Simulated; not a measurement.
# Se3SnHCu2, r2SCAN: a self-consistent calculation at fixed positions

Program: an electronic-structure code (development build), plane waves with its own PAW datasets. The cell is a crystal's, with a point defect. It was generated, and needn't be a real material.

## Input

Lengths are in Å, energies in eV and positions fractional. Keys for the starting density, mixing and convergence are left out.

```yaml
crystal:
  lattice:
    - [-0.037743, 5.631913, -0.071666]
    - [5.580488, -0.037743, 0.018894]
    - [2.752905, 2.867133, -5.500935]
  atoms:
    - { symbol: Se, position: [0.404499, 0.369597, 0.721714] }
    - { symbol: Se, position: [0.876384, 0.892192, 0.713049] }
    - { symbol: Se, position: [0.14868, 0.600507, 0.261378] }
    - { symbol: Sn, position: [0.512624, 0.511039, 0.976065] }
    - { symbol: H, position: [0.01968, 0.002138, 0.981224] }
    - { symbol: Cu, position: [0.73371, 0.260301, 0.527742] }
    - { symbol: Cu, position: [0.251332, 0.747653, 0.506809] }
kpoints:
  mp_grid: { grid: [4, 4, 4], shift: [0.0, 0.0, 0.5] }
magnetization:
  spin_polarized: false
scf:
  occupations: { method: fermi_dirac, width: 0.0836 }
  lower_state_search: "off"
hamiltonian:
  pseudopotentials: { kind: paw }
  xc: r2scan
total_charge: -1
basis:
  ecutwfc: 500
```

## Result

- Free energy: -35741.8887 eV per cell, -5105.9841 eV per atom (its zero depends on the PAW datasets)
- Energy extrapolated to zero smearing: -35741.8617 eV per cell
- Valence electrons: 102
- k-points at the start of the run: 32
- Spin: not polarised

Electrons near each atom are the smooth valence density's integral over a sphere (radii in Å: Se 1.40, Sn 1.40, H 0.66, Cu 1.40). The spheres may overlap, only waves up to 11 Å⁻¹ are summed, and the values aren't ionic charges.

| Atom | Electrons |
|---|---|
| Se 1 | 15.52 |
| Se 2 | 15.33 |
| Se 3 | 15.25 |
| Sn 4 | 12.57 |
| H 5 | 0.46 |
| Cu 6 | 19.02 |
| Cu 7 | 18.51 |

Long-wave Fourier components of the smooth valence density, as its integral over the cell times exp(-iG·r), in electrons:

| h k l | d, Å | Re | Im |
|---|---|---|---|
| 0 0 1 | 5.473 | -28.8 | 19.0 |
| 1 0 1 | 5.059 | -24.2 | -10.5 |
| 0 1 0 | 4.984 | -21.3 | 7.43 |
| 0 1 1 | 4.958 | 2.98 | 10.1 |
| 1 0 0 | 4.956 | -5.42 | -8.41 |
| 1 -1 0 | 3.990 | -8.47 | -0.34 |
| 1 1 1 | 3.937 | -33.9 | 0.15 |
| 1 -1 1 | 3.260 | 40.2 | 32.9 |
| 1 1 2 | 3.216 | 43.1 | -37.7 |
| 1 -1 -1 | 3.190 | 29.6 | -28.9 |
| 1 1 0 | 3.176 | 42.0 | 33.2 |
| 1 0 2 | 3.098 | -7.66 | 6.34 |
| 0 1 -1 | 3.063 | -15.8 | -8.97 |
| 0 1 2 | 3.045 | -4.73 | -8.07 |

This state isn't known to be the ground state.
